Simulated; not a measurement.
# Sc2Al2O2Se2, PBE with spin-orbit coupling: a self-consistent calculation at fixed positions

Program: an electronic-structure code (development build), plane waves with its own PAW datasets. The cell is a known structure type with other elements put in, at an estimated volume. It was generated, and needn't be a real material.

## Input

Lengths are in Å, energies in eV and positions fractional. Keys for the starting density, mixing and convergence are left out.

```yaml
crystal:
  lattice:
    - [1.829007, 3.167925, 0.0]
    - [-1.829007, 3.167925, 0.0]
    - [0.0, -2.11195, 11.264636]
  atoms:
    - { symbol: Sc, position: [0.0, 0.0, 0.0] }
    - { symbol: Sc, position: [0.5, 0.5, 0.5] }
    - { symbol: Al, position: [0.73919, 0.73919, 0.21757] }
    - { symbol: Al, position: [0.26081, 0.26081, 0.78243] }
    - { symbol: O, position: [0.19972, 0.19972, 0.59916] }
    - { symbol: O, position: [0.80028, 0.80028, 0.40084] }
    - { symbol: Se, position: [0.61816, 0.61816, 0.85448] }
    - { symbol: Se, position: [0.38184, 0.38184, 0.14552] }
kpoints:
  mp_grid: { grid: [6, 6, 2], shift: [0.0, 0.0, 0.5] }
magnetization:
  noncollinear: true
  spin_orbit: true
scf:
  occupations: { method: fermi_dirac }
hamiltonian:
  pseudopotentials: { kind: paw_fr }
  xc: pbe
basis:
  ecutwfc: 420
```

## Result

- Free energy: -17423.6204 eV per cell, -2177.9525 eV per atom (its zero depends on the PAW datasets)
- Energy extrapolated to zero smearing: -17423.5410 eV per cell
- Valence electrons: 72
- k-points at the start of the run: 21
- Spin: spinor wavefunctions, with every site's spin moment under 0.01 μB

Electrons near each atom are the smooth valence density's integral over a sphere (radii in Å: Sc 1.40, Al 1.40, O 0.95, Se 1.40). The spheres may overlap, only waves up to 11 Å⁻¹ are summed, and the values aren't ionic charges.

| Atom | Electrons |
|---|---|
| Sc 1 | 9.92 |
| Sc 2 | 9.29 |
| Al 3 | 2.69 |
| Al 4 | 2.69 |
| O 5 | 5.58 |
| O 6 | 5.58 |
| Se 7 | 15.61 |
| Se 8 | 15.61 |

Long-wave Fourier components of the smooth valence density, as its integral over the cell times exp(-iG·r), in electrons:

| h k l | d, Å | Re | Im |
|---|---|---|---|
| 0 0 1 | 11.265 | 10.5 | 0.00 |
| 0 0 2 | 5.632 | 11.2 | 0.00 |
| 0 0 3 | 3.755 | -20.8 | 0.00 |
| 1 1 -1 | 3.154 | -13.6 | 0.00 |
| 0 1 0 | 3.154 | -13.6 | 0.00 |
| 1 0 0 | 3.154 | -13.6 | 0.00 |
| 1 1 0 | 3.114 | 6.39 | 0.00 |
| 0 1 -1 | 3.114 | 6.39 | 0.00 |
| 1 0 -1 | 3.114 | 6.39 | 0.00 |
| 1 1 -2 | 2.966 | -5.23 | 0.00 |
| 0 1 1 | 2.966 | -5.23 | 0.00 |
| 1 0 1 | 2.966 | -5.23 | 0.00 |
| 0 1 -2 | 2.869 | 26.4 | 0.00 |
| 1 0 -2 | 2.869 | 26.4 | 0.00 |

This state isn't known to be the ground state.
